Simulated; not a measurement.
# I6Cs2Te, a composed functional: a self-consistent calculation at fixed positions

Program: an electronic-structure code (development build), plane waves with its own PAW datasets. The cell is a crystal's, with a point defect. It was generated, and needn't be a real material.

## Input

Lengths are in Å, energies in eV and positions fractional. Keys for the starting density, mixing and convergence are left out.

```yaml
crystal:
  lattice:
    - [-0.001487, 5.820709, 5.820545]
    - [5.836733, -0.011831, 5.830888]
    - [5.842202, 5.836521, -0.017299]
  atoms:
    - { symbol: I, position: [0.755471, 0.228713, 0.250761] }
    - { symbol: I, position: [0.285657, 0.718131, 0.268139] }
    - { symbol: I, position: [0.262295, 0.765851, 0.729962] }
    - { symbol: Cs, position: [0.738119, 0.252444, 0.729037] }
    - { symbol: I, position: [0.261063, 0.241895, 0.74385] }
    - { symbol: I, position: [0.772924, 0.724962, 0.232853] }
    - { symbol: I, position: [0.255088, 0.237663, 0.271165] }
    - { symbol: Cs, position: [0.748497, 0.751367, 0.768949] }
    - { symbol: Te, position: [0.97431, 0.019405, 0.005435] }
kpoints:
  mp_grid: { grid: [3, 3, 3], shift: [0.0, 0.5, 0.0] }
magnetization:
  spin_polarized: false
scf:
  occupations: { method: fermi_dirac }
  lower_state_search: "off"
hamiltonian:
  pseudopotentials: { kind: paw }
  xc:
    exchange: { pbe: { weight: 1.0, kappa: 1.261, mu: 0.1179 } }
    correlation: { pbe: { weight: 1.0, beta: 0.0882 } }
basis:
  ecutwfc: 420
```

## Result

- Free energy: -62474.5677 eV per cell, -6941.6186 eV per atom (its zero depends on the PAW datasets)
- Energy extrapolated to zero smearing: -62474.4517 eV per cell
- Valence electrons: 136
- k-points at the start of the run: 14
- Spin: not polarised

Electrons near each atom are the smooth valence density's integral over a sphere (radii in Å: I 1.40, Cs 1.40, Te 1.40). The spheres may overlap, only waves up to 11 Å⁻¹ are summed, and the values aren't ionic charges.

| Atom | Electrons |
|---|---|
| I 1 | 15.09 |
| I 2 | 14.98 |
| I 3 | 15.03 |
| Cs 4 | 6.72 |
| I 5 | 15.03 |
| I 6 | 15.04 |
| I 7 | 14.97 |
| Cs 8 | 6.68 |
| Te 9 | 13.99 |

Long-wave Fourier components of the smooth valence density, as the integral over the cell of the density times exp(-iG·r), in electrons:

| h k l | d, Å | Re | Im |
|---|---|---|---|
| 0 0 1 | 6.754 | 9.30 | -17.0 |
| 0 1 0 | 6.746 | 14.0 | -2.03 |
| 1 0 0 | 6.730 | 9.87 | -14.3 |
| 1 1 1 | 6.727 | 11.8 | 0.18 |
| 0 1 1 | 5.840 | 12.7 | 4.41 |
| 1 0 1 | 5.835 | 30.8 | 7.53 |
| 1 1 0 | 5.834 | 13.0 | -1.14 |
| 0 1 -1 | 4.135 | 11.4 | -2.94 |
| 1 0 -1 | 4.130 | -3.81 | 9.92 |
| 1 1 2 | 4.129 | 11.4 | -1.09 |
| 1 -1 0 | 4.126 | 11.6 | 3.41 |
| 1 2 1 | 4.125 | -3.14 | -5.78 |
| 2 1 1 | 4.116 | 12.0 | 3.21 |
| 1 1 -1 | 3.525 | 5.77 | 1.33 |

This state isn't known to be the ground state.
